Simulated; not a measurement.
# Ce2As2Cd2O2P, PBE: a self-consistent calculation at fixed positions

Program: an electronic-structure code (development build), plane waves with its own PAW datasets. The cell is a crystal's, with a point defect. It was generated, and needn't be a real material.

## Input

Lengths are in Å, energies in eV and positions fractional. Keys for the starting density, mixing and convergence are left out.

```yaml
crystal:
  lattice:
    - [4.353093, -0.015996, 0.016028]
    - [-0.015996, 4.345732, -0.009673]
    - [0.035077, -0.021171, 9.556472]
  atoms:
    - { symbol: Ce, position: [0.278263, 0.236732, 0.137643] }
    - { symbol: Ce, position: [0.738332, 0.761921, 0.864975] }
    - { symbol: As, position: [0.216052, 0.259031, 0.661452] }
    - { symbol: As, position: [0.750373, 0.788047, 0.279682] }
    - { symbol: Cd, position: [0.756162, 0.280663, 0.515163] }
    - { symbol: Cd, position: [0.291443, 0.781721, 0.523307] }
    - { symbol: O, position: [0.735443, 0.283253, 0.009271] }
    - { symbol: O, position: [0.335535, 0.688201, 0.007287] }
    - { symbol: P, position: [0.743922, 0.797299, 0.597218] }
kpoints:
  mp_grid: { grid: [4, 4, 2], shift: [0.5, 0.5, 0.0] }
magnetization:
  spin_polarized: false
scf:
  occupations: { method: gaussian, width: 0.0625 }
  lower_state_search: "off"
hamiltonian:
  pseudopotentials: { kind: paw }
  xc: pbe
basis:
  ecutwfc: 420
```

## Result

- Free energy: -41263.7553 eV per cell, -4584.8617 eV per atom (its zero depends on the PAW datasets)
- Energy extrapolated to zero smearing: -41263.7506 eV per cell
- Valence electrons: 111
- k-points at the start of the run: 16
- Spin: not polarised

Electrons near each atom are the smooth valence density's integral over a sphere (radii in Å: Ce 1.40, As 1.40, Cd 1.40, O 0.95, P 1.39). The spheres may overlap, only waves up to 11 Å⁻¹ are summed, and the values aren't ionic charges.

| Atom | Electrons |
|---|---|
| Ce 1 | 9.22 |
| Ce 2 | 9.37 |
| As 3 | 14.25 |
| As 4 | 13.88 |
| Cd 5 | 19.20 |
| Cd 6 | 19.30 |
| O 7 | 5.57 |
| O 8 | 5.61 |
| P 9 | 5.54 |

Long-wave Fourier components of the smooth valence density, as its integral over the cell times exp(-iG·r), in electrons:

| h k l | d, Å | Re | Im |
|---|---|---|---|
| 0 0 1 | 9.556 | -26.0 | 4.55 |
| 0 0 2 | 4.778 | 24.9 | -19.1 |
| 1 0 0 | 4.353 | -6.11 | 4.96 |
| 0 1 0 | 4.346 | 1.27 | 2.50 |
| 1 0 1 | 3.972 | 8.46 | 3.97 |
| 0 1 -1 | 3.962 | -12.1 | 4.34 |
| 1 0 -1 | 3.950 | -12.6 | -0.37 |
| 0 1 1 | 3.949 | 5.48 | -0.82 |
| 1 0 2 | 3.230 | -28.9 | -3.20 |
| 0 1 -2 | 3.222 | 15.3 | -5.48 |
| 0 1 2 | 3.208 | -24.8 | -3.94 |
| 1 0 -2 | 3.206 | 15.5 | -2.84 |
| 0 0 3 | 3.185 | -8.57 | 20.5 |
| 1 -1 0 | 3.087 | -3.27 | 6.38 |

This state isn't known to be the ground state.
